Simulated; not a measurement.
# Mn2VGa, PBE with spin-orbit coupling: a self-consistent calculation at fixed positions

Program: an electronic-structure code (development build), plane waves with its own PAW datasets. The cell matches entry 1523348 of the Crystallography Open Database, at 1.007 times its volume per atom.

## Input

Lengths are in Å, energies in eV and positions fractional. Keys for the starting density, mixing and convergence are left out.

```yaml
crystal:
  lattice:
    - [0.0, 3.054606, 3.054606]
    - [3.054606, 0.0, 3.054606]
    - [3.054606, 3.054606, 0.0]
  atoms:
    - { symbol: Mn, position: [0.25, 0.25, 0.25], spin: 4.5, spin_axis: [0.60728, -0.4745, -0.63723] }
    - { symbol: Mn, position: [0.75, 0.75, 0.75], spin: 4.5, spin_axis: [0.60728, -0.4745, -0.63723] }
    - { symbol: V, position: [0.5, 0.5, 0.5], spin: 2, spin_axis: [0.60728, -0.4745, -0.63723] }
    - { symbol: Ga, position: [0.0, 0.0, 0.0] }
kpoints:
  mp_grid: { grid: [5, 5, 5], shift: [0.0, 0.0, 0.0] }
magnetization:
  noncollinear: true
  spin_orbit: true
scf:
  occupations: { method: fermi_dirac, width: 0.0858 }
hamiltonian:
  pseudopotentials: { kind: paw_fr }
  xc: pbe
basis:
  ecutwfc: 420
```

## Result

- Free energy: -14494.0829 eV per cell, -3623.5207 eV per atom (its zero depends on the PAW datasets)
- Energy extrapolated to zero smearing: -14494.0427 eV per cell
- Valence electrons: 56
- k-points at the start of the run: 63
- Spin: spinor wavefunctions
- Total spin moment of the cell: about (2.3, -1.8, -2.5) μB

Electrons near each atom are the smooth valence density's integral over a sphere (radii in Å: Mn 1.40, V 1.40, Ga 1.40). The spheres may overlap, only waves up to 11 Å⁻¹ are summed, and the values aren't ionic charges. The spin moments are the program's own, under a smooth weight round each atom that overlaps its neighbours', so an atom can show some of a neighbour's spin and they needn't add up to the total.

| Atom | Electrons | Spin moment (x, y, z), μB |
|---|---|---|
| Mn 1 | 14.53 | 1.56, -1.22, -1.64 |
| Mn 2 | 14.53 | 1.56, -1.22, -1.64 |
| V 3 | 12.21 | -0.85, 0.66, 0.89 |
| Ga 4 | 12.24 | 0.01, 0.00, -0.01 |

Long-wave Fourier components of the smooth valence density, as the integral over the cell of the density times exp(-iG·r), in electrons:

| h k l | d, Å | Re | Im |
|---|---|---|---|
| 1 1 1 | 3.527 | 0.59 | 0.00 |
| 0 0 1 | 3.527 | 0.59 | 0.00 |
| 0 1 0 | 3.527 | 0.59 | 0.00 |
| 1 0 0 | 3.527 | 0.59 | 0.00 |
| 0 1 1 | 3.055 | -3.41 | 0.00 |
| 1 0 1 | 3.055 | -3.41 | 0.00 |
| 1 1 0 | 3.055 | -3.41 | 0.00 |
| 1 1 2 | 2.160 | 29.6 | 0.00 |
| 1 -1 0 | 2.160 | 29.6 | 0.00 |
| 0 1 -1 | 2.160 | 29.6 | 0.00 |
| 1 0 -1 | 2.160 | 29.6 | 0.00 |
| 1 2 1 | 2.160 | 29.6 | 0.00 |
| 2 1 1 | 2.160 | 29.6 | 0.00 |
| 0 2 1 | 1.842 | 1.36 | 0.00 |

This state isn't known to be the ground state.
